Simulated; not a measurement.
# Cs2CdCl4, BLYP: a self-consistent calculation at fixed positions

Program: an electronic-structure code (development build), plane waves with its own PAW datasets. The cell is strained, with displaced atoms. It was generated, and needn't be a real material.

## Input

Lengths are in Å, energies in eV and positions fractional. Keys for the starting density, mixing and convergence are left out.

```yaml
crystal:
  lattice:
    - [-0.015001, 5.361334, -0.02574]
    - [5.283475, -0.015001, -0.101079]
    - [2.796425, 2.714468, -8.294608]
  atoms:
    - { symbol: Cs, position: [0.3944, 0.352846, 0.291188] }
    - { symbol: Cs, position: [0.64769, 0.609451, 0.722725] }
    - { symbol: Cd, position: [0.002293, 0.027106, 0.983783] }
    - { symbol: Cl, position: [0.178016, 0.12914, 0.704491] }
    - { symbol: Cl, position: [0.875059, 0.860848, 0.276476] }
    - { symbol: Cl, position: [0.473853, 0.985051, 0.008845] }
    - { symbol: Cl, position: [0.994858, 0.52504, 0.958551] }
kpoints:
  mp_grid: { grid: [4, 4, 3], shift: [0.5, 0.5, 0.0] }
magnetization:
  spin_polarized: false
scf:
  occupations: { method: fermi_dirac, width: 0.0672 }
  lower_state_search: "off"
hamiltonian:
  pseudopotentials: { kind: paw }
  xc: blyp
basis:
  ecutwfc: 420
```

## Result

- Free energy: -23998.1205 eV per cell, -3428.3029 eV per atom (its zero depends on the PAW datasets)
- Energy extrapolated to zero smearing: -23998.1205 eV per cell
- Valence electrons: 66
- k-points at the start of the run: 24
- Spin: not polarised

Electrons near each atom are the smooth valence density's integral over a sphere (radii in Å: Cs 1.40, Cd 1.40, Cl 1.28). The spheres may overlap, only waves up to 11 Å⁻¹ are summed, and the values aren't ionic charges.

| Atom | Electrons |
|---|---|
| Cs 1 | 6.68 |
| Cs 2 | 6.69 |
| Cd 3 | 18.80 |
| Cl 4 | 6.29 |
| Cl 5 | 6.25 |
| Cl 6 | 6.26 |
| Cl 7 | 6.27 |

Long-wave Fourier components of the smooth valence density, as its integral over the cell times exp(-iG·r), in electrons:

| h k l | d, Å | Re | Im |
|---|---|---|---|
| 0 0 1 | 8.226 | 25.3 | 3.18 |
| 1 0 1 | 5.112 | 17.8 | 2.83 |
| 0 1 1 | 5.086 | 16.9 | -1.46 |
| 1 0 0 | 5.082 | 15.3 | -0.98 |
| 0 1 0 | 4.972 | 16.1 | -2.15 |
| 0 0 2 | 4.113 | 6.97 | 4.79 |
| 0 1 2 | 3.880 | 15.4 | -2.32 |
| 1 0 2 | 3.853 | 14.2 | 3.68 |
| 1 0 -1 | 3.815 | 14.2 | -2.56 |
| 1 -1 0 | 3.773 | 23.3 | -2.78 |
| 1 1 1 | 3.751 | 23.7 | -4.00 |
| 0 1 -1 | 3.732 | 14.1 | -0.12 |
| 1 1 2 | 3.458 | 1.49 | -1.67 |
| 1 -1 -1 | 3.457 | 1.79 | 1.59 |

This state isn't known to be the ground state.
